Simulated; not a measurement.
# Si2Cu2Er2, PBE: a self-consistent calculation at fixed positions

Program: an electronic-structure code (development build), plane waves with its own PAW datasets. The cell matches entry 1542219 of the Crystallography Open Database, at 1.037 times its volume per atom.

## Input

Lengths are in Å, energies in eV and positions fractional. Keys for the starting density, mixing and convergence are left out.

```yaml
crystal:
  lattice:
    - [4.179484, 0.0, 0.0]
    - [-2.089742, 3.619541, 0.0]
    - [0.0, 0.0, 7.388243]
  atoms:
    - { symbol: Si, position: [0.3333, 0.6667, 0.75] }
    - { symbol: Si, position: [0.6666, 0.3333, 0.25] }
    - { symbol: Cu, position: [0.3333, 0.6667, 0.25] }
    - { symbol: Cu, position: [0.6666, 0.3333, 0.75] }
    - { symbol: Er, position: [0.0, 0.0, 0.0] }
    - { symbol: Er, position: [0.0, 0.0, 0.5] }
kpoints:
  mp_grid: { grid: [5, 5, 3], shift: [0.0, 0.0, 0.5] }
magnetization:
  spin_polarized: false
scf:
  occupations: { method: fermi_dirac }
  lower_state_search: "off"
hamiltonian:
  pseudopotentials: { kind: paw }
  xc: pbe
basis:
  ecutwfc: 420
```

## Result

- Free energy: -38697.4704 eV per cell, -6449.5784 eV per atom (its zero depends on the PAW datasets)
- Energy extrapolated to zero smearing: -38696.9068 eV per cell
- Valence electrons: 90
- k-points at the start of the run: 18
- Spin: not polarised

Electrons near each atom are the smooth valence density's integral over a sphere (radii in Å: Si 1.40, Cu 1.40, Er 1.40). The spheres may overlap, only waves up to 11 Å⁻¹ are summed, and the values aren't ionic charges.

| Atom | Electrons |
|---|---|
| Si 1 | 3.45 |
| Si 2 | 3.45 |
| Cu 3 | 18.78 |
| Cu 4 | 18.78 |
| Er 5 | 20.03 |
| Er 6 | 20.03 |

Long-wave Fourier components of the smooth valence density, as its integral over the cell times exp(-iG·r), in electrons:

| h k l | d, Å | Re | Im |
|---|---|---|---|
| 0 0 2 | 3.694 | -2.40 | 0.00 |
| 0 1 0 | 3.619 | 15.0 | 0.00 |
| 1 0 0 | 3.619 | 14.9 | -0.01 |
| 1 -1 0 | 3.619 | 14.9 | -0.01 |
| 0 1 1 | 3.250 | 23.8 | 0.00 |
| 0 1 -1 | 3.250 | -23.8 | 0.00 |
| 1 0 1 | 3.250 | -23.7 | -0.01 |
| 1 0 -1 | 3.250 | 23.7 | 0.01 |
| 1 -1 1 | 3.250 | 23.7 | 0.01 |
| 1 -1 -1 | 3.250 | -23.7 | -0.01 |
| 0 1 2 | 2.585 | 40.2 | 0.00 |
| 0 1 -2 | 2.585 | 40.2 | 0.00 |
| 1 0 2 | 2.585 | 40.2 | 0.00 |
| 1 0 -2 | 2.585 | 40.2 | 0.00 |

This state isn't known to be the ground state.
